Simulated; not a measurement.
# La4I2C4, a composed functional: a self-consistent calculation at fixed positions

Program: an electronic-structure code (development build), plane waves with its own PAW datasets. The cell is a known structure type with other elements put in, at an estimated volume. It was generated, and needn't be a real material.

## Input

Lengths are in Å, energies in eV and positions fractional. Keys for the starting density, mixing and convergence are left out.

```yaml
crystal:
  lattice:
    - [4.03446, 0.0, 0.0]
    - [-2.01723, 3.493948, 0.0]
    - [0.0, 0.0, 17.692084]
  atoms:
    - { symbol: La, position: [0.0, 0.0, 0.39078] }
    - { symbol: La, position: [0.0, 0.0, 0.89078] }
    - { symbol: La, position: [0.0, 0.0, 0.10922] }
    - { symbol: La, position: [0.0, 0.0, 0.60922] }
    - { symbol: I, position: [0.6667, 0.3333, 0.25] }
    - { symbol: I, position: [0.3334, 0.6667, 0.75] }
    - { symbol: C, position: [0.6667, 0.3333, 0.50262] }
    - { symbol: C, position: [0.3334, 0.6667, 0.00262] }
    - { symbol: C, position: [0.6667, 0.3333, 0.99738] }
    - { symbol: C, position: [0.3333, 0.6666, 0.49738] }
kpoints:
  mp_grid: { grid: [5, 5, 1], shift: [0.0, 0.0, 0.0] }
magnetization:
  spin_polarized: false
scf:
  occupations: { method: fermi_dirac }
  lower_state_search: "off"
hamiltonian:
  pseudopotentials: { kind: paw }
  xc: { exchange: { pbe: 0.43, slater: 0.57 }, correlation: pbe }
basis:
  ecutwfc: 420
```

## Result

- Free energy: -40203.3250 eV per cell, -4020.3325 eV per atom (its zero depends on the PAW datasets)
- Energy extrapolated to zero smearing: -40203.2409 eV per cell
- Valence electrons: 94
- k-points at the start of the run: 13
- Spin: not polarised

Electrons near each atom are the smooth valence density's integral over a sphere (radii in Å: La 1.40, I 1.40, C 1.06). The spheres may overlap, only waves up to 11 Å⁻¹ are summed, and the values aren't ionic charges.

| Atom | Electrons |
|---|---|
| La 1 | 8.14 |
| La 2 | 8.14 |
| La 3 | 8.14 |
| La 4 | 8.14 |
| I 5 | 15.11 |
| I 6 | 15.11 |
| C 7 | 3.16 |
| C 8 | 3.16 |
| C 9 | 3.16 |
| C 10 | 3.16 |

Long-wave Fourier components of the smooth valence density, as its integral over the cell times exp(-iG·r), in electrons:

| h k l | d, Å | Re | Im |
|---|---|---|---|
| 0 0 2 | 8.846 | -8.81 | 0.00 |
| 0 0 4 | 4.423 | 14.3 | 0.00 |
| 0 1 0 | 3.494 | 3.26 | 0.00 |
| 1 0 0 | 3.494 | 3.25 | 0.00 |
| 1 -1 0 | 3.494 | 3.25 | 0.01 |
| 0 1 1 | 3.428 | -19.2 | 0.00 |
| 0 1 -1 | 3.428 | 19.2 | 0.00 |
| 1 0 1 | 3.428 | 19.2 | -0.01 |
| 1 0 -1 | 3.428 | -19.2 | 0.01 |
| 1 -1 1 | 3.428 | -19.2 | 0.01 |
| 1 -1 -1 | 3.428 | 19.2 | -0.01 |
| 0 1 2 | 3.250 | 9.32 | 0.00 |
| 0 1 -2 | 3.250 | 9.32 | 0.00 |
| 1 0 2 | 3.250 | 9.33 | 0.00 |

This state isn't known to be the ground state.
